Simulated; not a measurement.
# Bi2NbGeTe4, a composed functional: a self-consistent calculation at fixed positions

Program: an electronic-structure code (development build), plane waves with its own PAW datasets. The cell is a known structure type with other elements put in, at an estimated volume. It was generated, and needn't be a real material.

## Input

Lengths are in Å, energies in eV and positions fractional. Keys for the starting density, mixing and convergence are left out.

```yaml
crystal:
  lattice:
    - [-4.117447, 4.117447, 3.476437]
    - [4.117447, -4.117447, 3.476437]
    - [4.117447, 4.117447, -3.476437]
  atoms:
    - { symbol: Bi, position: [0.5, 0.0, 0.5] }
    - { symbol: Bi, position: [0.0, 0.5, 0.5] }
    - { symbol: Nb, position: [0.5, 0.5, 0.0] }
    - { symbol: Ge, position: [0.0, 0.0, 0.0] }
    - { symbol: Te, position: [0.94972, 0.94972, 0.34988] }
    - { symbol: Te, position: [0.05028, 0.40016, 0.0] }
    - { symbol: Te, position: [0.59984, 0.59984, 0.65012] }
    - { symbol: Te, position: [0.40016, 0.05028, 0.0] }
kpoints:
  mp_grid: { grid: [4, 4, 3], shift: [0.5, 0.5, 0.5] }
magnetization:
  spin_polarized: false
scf:
  occupations: { method: fermi_dirac, width: 0.1092 }
  lower_state_search: "off"
hamiltonian:
  pseudopotentials: { kind: paw }
  xc: { exchange: { b88: 0.36, rpw86: 0.64 }, correlation: pbesol }
basis:
  ecutwfc: 420
```

## Result

- Free energy: -62003.8695 eV per cell, -7750.4837 eV per atom (its zero depends on the PAW datasets)
- Energy extrapolated to zero smearing: -62003.7469 eV per cell
- Valence electrons: 121
- k-points at the start of the run: 16
- Spin: not polarised

Electrons near each atom are the smooth valence density's integral over a sphere (radii in Å: Bi 1.40, Nb 1.40, Ge 1.40, Te 1.40). The spheres may overlap, only waves up to 11 Å⁻¹ are summed, and the values aren't ionic charges.

| Atom | Electrons |
|---|---|
| Bi 1 | 12.71 |
| Bi 2 | 12.71 |
| Nb 3 | 11.18 |
| Ge 4 | 13.12 |
| Te 5 | 14.16 |
| Te 6 | 14.16 |
| Te 7 | 14.16 |
| Te 8 | 14.16 |

Long-wave Fourier components of the smooth valence density, as its integral over the cell times exp(-iG·r), in electrons:

| h k l | d, Å | Re | Im |
|---|---|---|---|
| 0 0 1 | 5.823 | 9.61 | 0.00 |
| 1 -1 0 | 5.823 | 9.62 | 0.00 |
| 0 1 0 | 5.312 | 5.54 | 0.00 |
| 0 1 -1 | 5.312 | 5.54 | 0.00 |
| 1 0 0 | 5.312 | 5.54 | 0.00 |
| 1 0 -1 | 5.312 | 5.54 | 0.00 |
| 1 -1 -1 | 4.117 | 13.2 | 0.00 |
| 1 -1 1 | 4.117 | 13.2 | 0.00 |
| 1 1 -1 | 3.476 | -3.90 | 0.00 |
| 0 1 1 | 3.254 | 1.08 | -28.7 |
| 0 1 -2 | 3.254 | 1.08 | -28.7 |
| 1 0 1 | 3.254 | 1.08 | -28.7 |
| 1 0 -2 | 3.254 | 1.08 | -28.7 |
| 1 -2 0 | 3.254 | 1.08 | -28.7 |

This state isn't known to be the ground state.
